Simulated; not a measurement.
# Cu2Ge2Sr, PBE: a self-consistent calculation at fixed positions

Program: an electronic-structure code (development build), plane waves with its own PAW datasets. The cell is a crystal's, with a point defect. It was generated, and needn't be a real material.

## Input

Lengths are in Å, energies in eV and positions fractional. Keys for the starting density, mixing and convergence are left out.

```yaml
crystal:
  lattice:
    - [-0.000643, 4.333173, 0.001823]
    - [4.331695, -0.000643, 0.0007]
    - [2.164689, 2.164084, -5.181809]
  atoms:
    - { symbol: Cu, position: [0.378159, 0.388242, 0.225799] }
    - { symbol: Ge, position: [0.614639, 0.615746, 0.771199] }
    - { symbol: Ge, position: [0.746306, 0.24233, 0.504068] }
    - { symbol: Cu, position: [0.247423, 0.744283, 0.505396] }
    - { symbol: Sr, position: [0.003288, 0.999821, 0.001611] }
kpoints:
  mp_grid: { grid: [5, 5, 4], shift: [0.5, 0.5, 0.0] }
magnetization:
  spin_polarized: false
scf:
  occupations: { method: fermi_dirac }
  lower_state_search: "off"
hamiltonian:
  pseudopotentials: { kind: paw }
  xc: pbe
basis:
  ecutwfc: 420
```

## Result

- Free energy: -25385.7401 eV per cell, -5077.1480 eV per atom (its zero depends on the PAW datasets)
- Energy extrapolated to zero smearing: -25385.7012 eV per cell
- Valence electrons: 76
- k-points at the start of the run: 51
- Spin: not polarised

Electrons near each atom are the smooth valence density's integral over a sphere (radii in Å: Cu 1.40, Ge 1.40, Sr 1.40). The spheres may overlap, only waves up to 11 Å⁻¹ are summed, and the values aren't ionic charges.

| Atom | Electrons |
|---|---|
| Cu 1 | 18.60 |
| Ge 2 | 13.10 |
| Ge 3 | 12.93 |
| Cu 4 | 18.46 |
| Sr 5 | 8.07 |

Long-wave Fourier components of the smooth valence density, as its integral over the cell times exp(-iG·r), in electrons:

| h k l | d, Å | Re | Im |
|---|---|---|---|
| 0 0 1 | 5.183 | -17.7 | -4.23 |
| 1 0 0 | 3.999 | -13.9 | -9.15 |
| 0 1 0 | 3.997 | -14.6 | 2.04 |
| 1 0 1 | 3.997 | -14.9 | 7.47 |
| 0 1 1 | 3.996 | -14.8 | -1.77 |
| 1 -1 0 | 3.064 | 4.64 | 1.43 |
| 1 1 1 | 3.063 | 4.66 | -0.23 |
| 1 0 -1 | 2.703 | 16.7 | 0.96 |
| 0 1 -1 | 2.702 | 16.6 | -8.95 |
| 0 1 2 | 2.701 | 16.8 | 8.73 |
| 1 0 2 | 2.700 | 15.2 | -0.35 |
| 1 -1 -1 | 2.638 | 28.9 | 4.89 |
| 1 1 0 | 2.638 | 28.9 | 5.97 |
| 1 -1 1 | 2.637 | 30.5 | -5.76 |

This state isn't known to be the ground state.
